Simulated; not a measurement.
# Cs4In4H8, r2SCAN: a self-consistent calculation at fixed positions

Program: an electronic-structure code (development build), plane waves with its own PAW datasets. The cell is a known structure type with other elements put in, at an estimated volume. It was generated, and needn't be a real material.

## Input

Lengths are in Å, energies in eV and positions fractional. Keys for the starting density, mixing and convergence are left out.

```yaml
crystal:
  lattice:
    - [7.828246, 0.0, 0.0]
    - [0.0, 4.709172, 0.0]
    - [0.0, 0.0, 10.026448]
  atoms:
    - { symbol: Cs, position: [0.3828, 0.25, 0.1734] }
    - { symbol: Cs, position: [0.1172, 0.75, 0.6734] }
    - { symbol: Cs, position: [0.8828, 0.25, 0.3266] }
    - { symbol: Cs, position: [0.6172, 0.75, 0.8266] }
    - { symbol: In, position: [0.4365, 0.25, 0.5351] }
    - { symbol: In, position: [0.0635, 0.75, 0.0351] }
    - { symbol: In, position: [0.9365, 0.25, 0.9649] }
    - { symbol: In, position: [0.5635, 0.75, 0.4649] }
    - { symbol: H, position: [0.2229, 0.25, 0.4822] }
    - { symbol: H, position: [0.2771, 0.75, 0.9822] }
    - { symbol: H, position: [0.7229, 0.25, 0.0178] }
    - { symbol: H, position: [0.7771, 0.75, 0.5178] }
    - { symbol: H, position: [0.1044, 0.75, 0.2056] }
    - { symbol: H, position: [0.3956, 0.25, 0.7056] }
    - { symbol: H, position: [0.6044, 0.75, 0.2944] }
    - { symbol: H, position: [0.8956, 0.25, 0.7944] }
kpoints:
  mp_grid: { grid: [3, 4, 2], shift: [0.0, 0.0, 0.5] }
magnetization:
  spin_polarized: false
scf:
  occupations: { method: fermi_dirac }
  lower_state_search: "off"
hamiltonian:
  pseudopotentials: { kind: paw }
  xc: r2scan
basis:
  ecutwfc: 500
```

## Result

- Free energy: -45321.6661 eV per cell, -2832.6041 eV per atom (its zero depends on the PAW datasets)
- Energy extrapolated to zero smearing: -45321.6660 eV per cell
- Valence electrons: 96
- k-points at the start of the run: 6
- Spin: not polarised

Electrons near each atom are the smooth valence density's integral over a sphere (radii in Å: Cs 1.40, In 1.40, H 0.66). The spheres may overlap, only waves up to 11 Å⁻¹ are summed, and the values aren't ionic charges.

| Atom | Electrons |
|---|---|
| Cs 1 | 6.70 |
| Cs 2 | 6.70 |
| Cs 3 | 6.70 |
| Cs 4 | 6.70 |
| In 5 | 11.84 |
| In 6 | 11.84 |
| In 7 | 11.84 |
| In 8 | 11.84 |
| H 9 | 0.67 |
| H 10 | 0.67 |
| H 11 | 0.67 |
| H 12 | 0.67 |
| H 13 | 0.67 |
| H 14 | 0.67 |
| H 15 | 0.67 |
| H 16 | 0.67 |

Long-wave Fourier components of the smooth valence density, as its integral over the cell times exp(-iG·r), in electrons:

| h k l | d, Å | Re | Im |
|---|---|---|---|
| 1 0 1 | 6.170 | 31.6 | 0.00 |
| 1 0 -1 | 6.170 | 31.6 | 0.00 |
| 0 0 2 | 5.013 | 25.3 | 0.00 |
| 0 1 1 | 4.262 | -6.19 | 0.00 |
| 0 1 -1 | 4.262 | 6.19 | 0.00 |
| 1 0 2 | 4.222 | -17.7 | 0.00 |
| 1 0 -2 | 4.222 | 17.7 | 0.00 |
| 2 0 0 | 3.914 | 25.2 | 0.00 |
| 1 1 1 | 3.744 | 12.2 | 0.00 |
| 1 1 -1 | 3.744 | 12.2 | 0.00 |
| 1 -1 1 | 3.744 | -12.2 | 0.00 |
| 1 -1 -1 | 3.744 | -12.2 | 0.00 |
| 2 0 1 | 3.646 | 5.75 | 0.00 |
| 2 0 -1 | 3.646 | -5.75 | 0.00 |

This state isn't known to be the ground state.
